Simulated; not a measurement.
# HoCu5, r2SCAN: a self-consistent calculation at fixed positions

Program: an electronic-structure code (development build), plane waves with its own PAW datasets. The cell matches entry 1524288 of the Crystallography Open Database, at 1.028 times its volume per atom.

## Input

Lengths are in Å, energies in eV and positions fractional. Keys for the starting density, mixing and convergence are left out.

```yaml
crystal:
  lattice:
    - [5.00608541, 0.0, 0.0]
    - [-2.50304271, 4.33540117, 0.0]
    - [0.0, 0.0, 4.05331432]
  atoms:
    - { symbol: Ho, position: [0.0, 0.0, 0.0], spin: 4.0 }
    - { symbol: Cu, position: [0.3333, 0.6667, 0.0], spin: 1.0 }
    - { symbol: Cu, position: [0.6666, 0.3333, 0.0], spin: 1.0 }
    - { symbol: Cu, position: [0.5, 0.0, 0.5], spin: 1.0 }
    - { symbol: Cu, position: [0.5, 0.5, 0.5], spin: 1.0 }
    - { symbol: Cu, position: [0.0, 0.5, 0.5], spin: 1.0 }
kpoints:
  mp_grid: { grid: [4, 4, 5], shift: [0.0, 0.0, 0.0] }
magnetization:
  spin_polarized: true
scf:
  occupations: { method: fermi_dirac }
hamiltonian:
  pseudopotentials: { kind: paw }
  xc: r2scan
basis:
  ecutwfc: 500
```

## Result

- Free energy: -44489.2507 eV per cell, -7414.8751 eV per atom (its zero depends on the PAW datasets)
- Energy extrapolated to zero smearing: -44489.1563 eV per cell
- Valence electrons: 116
- k-points at the start of the run: 42 (the crystal's symmetry wasn't imposed)
- Spin: collinear
- Total spin moment of the cell: about 4.2 μB

Electrons near each atom are the smooth valence density's integral over a sphere (radii in Å: Ho 1.40, Cu 1.40). The spheres may overlap, only waves up to 11 Å⁻¹ are summed, and the values aren't ionic charges. The spin moments are the program's own, from other spheres that don't overlap.

| Atom | Electrons | Spin moment, μB |
|---|---|---|
| Ho 1 | 18.79 | 3.85 |
| Cu 2 | 18.81 | 0.02 |
| Cu 3 | 18.81 | 0.02 |
| Cu 4 | 18.88 | 0.04 |
| Cu 5 | 18.88 | 0.04 |
| Cu 6 | 18.88 | 0.04 |

Long-wave Fourier components of the smooth valence density, as its integral over the cell times exp(-iG·r), in electrons:

| h k l | d, Å | Re | Im |
|---|---|---|---|
| 0 1 0 | 4.335 | -16.8 | 0.00 |
| 1 -1 0 | 4.335 | -16.8 | -0.01 |
| 1 0 0 | 4.335 | -16.8 | -0.01 |
| 0 0 1 | 4.053 | -0.29 | 0.00 |
| 0 1 1 | 2.961 | 13.3 | 0.00 |
| 0 1 -1 | 2.961 | 13.3 | 0.00 |
| 1 -1 1 | 2.961 | 13.3 | 0.00 |
| 1 -1 -1 | 2.961 | 13.3 | 0.00 |
| 1 0 1 | 2.961 | 13.3 | 0.00 |
| 1 0 -1 | 2.961 | 13.3 | 0.00 |
| 1 -2 0 | 2.503 | 24.9 | 0.01 |
| 1 1 0 | 2.503 | 24.9 | 0.01 |
| 2 -1 0 | 2.503 | 24.9 | 0.02 |
| 0 2 0 | 2.168 | 34.3 | 0.00 |

This state isn't known to be the ground state. An open f shell has many self-consistent states, and a run often ends in a higher one.
